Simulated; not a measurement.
# Li2Rb2Cs2, a composed functional: a self-consistent calculation at fixed positions

Program: an electronic-structure code (development build), plane waves with its own PAW datasets. The cell is a known structure type with other elements put in, at an estimated volume. It was generated, and needn't be a real material.

## Input

Lengths are in Å, energies in eV and positions fractional. Keys for the starting density, mixing and convergence are left out.

```yaml
crystal:
  lattice:
    - [4.869544, 0.0, 0.0]
    - [0.0, 4.869544, 0.0]
    - [0.0, 0.0, 7.985655]
  atoms:
    - { symbol: Li, position: [0.0, 0.0, 0.0] }
    - { symbol: Li, position: [0.5, 0.5, 0.0] }
    - { symbol: Rb, position: [0.0, 0.5, 0.1798] }
    - { symbol: Rb, position: [0.5, 0.0, 0.8202] }
    - { symbol: Cs, position: [0.0, 0.5, 0.6576] }
    - { symbol: Cs, position: [0.5, 0.0, 0.3424] }
kpoints:
  mp_grid: { grid: [4, 4, 3], shift: [0.0, 0.0, 0.0] }
magnetization:
  spin_polarized: false
scf:
  occupations: { method: fermi_dirac, width: 0.0121 }
  lower_state_search: "off"
hamiltonian:
  pseudopotentials: { kind: paw }
  xc: { exchange: r2scan, correlation: pbesol }
basis:
  ecutwfc: 500
```

## Result

- Free energy: -18365.3540 eV per cell, -3060.8923 eV per atom (its zero depends on the PAW datasets)
- Energy extrapolated to zero smearing: -18365.3490 eV per cell
- Valence electrons: 42
- k-points at the start of the run: 12
- Spin: not polarised

Electrons near each atom are the smooth valence density's integral over a sphere (radii in Å: Li 1.40, Rb 1.40, Cs 1.40). The spheres may overlap, only waves up to 11 Å⁻¹ are summed, and the values aren't ionic charges.

| Atom | Electrons |
|---|---|
| Li 1 | 2.69 |
| Li 2 | 2.69 |
| Rb 3 | 7.58 |
| Rb 4 | 7.58 |
| Cs 5 | 6.73 |
| Cs 6 | 6.73 |

Long-wave Fourier components of the smooth valence density, as its integral over the cell times exp(-iG·r), in electrons:

| h k l | d, Å | Re | Im |
|---|---|---|---|
| 0 0 1 | 7.986 | 4.05 | 0.00 |
| 0 1 1 | 4.157 | 0.00 | 2.17 |
| 0 1 -1 | 4.157 | 0.00 | -2.17 |
| 1 0 1 | 4.157 | 0.00 | -2.17 |
| 1 0 -1 | 4.157 | 0.00 | 2.17 |
| 0 0 2 | 3.993 | -6.34 | 0.00 |
| 1 1 0 | 3.443 | -13.1 | 0.00 |
| 1 -1 0 | 3.443 | -13.1 | 0.00 |
| 1 1 1 | 3.162 | 3.51 | 0.00 |
| 1 1 -1 | 3.162 | 3.51 | 0.00 |
| 1 -1 1 | 3.162 | 3.51 | 0.00 |
| 1 -1 -1 | 3.162 | 3.51 | 0.00 |
| 0 1 2 | 3.088 | 0.00 | 12.3 |
| 0 1 -2 | 3.088 | 0.00 | -12.3 |

This state isn't known to be the ground state.
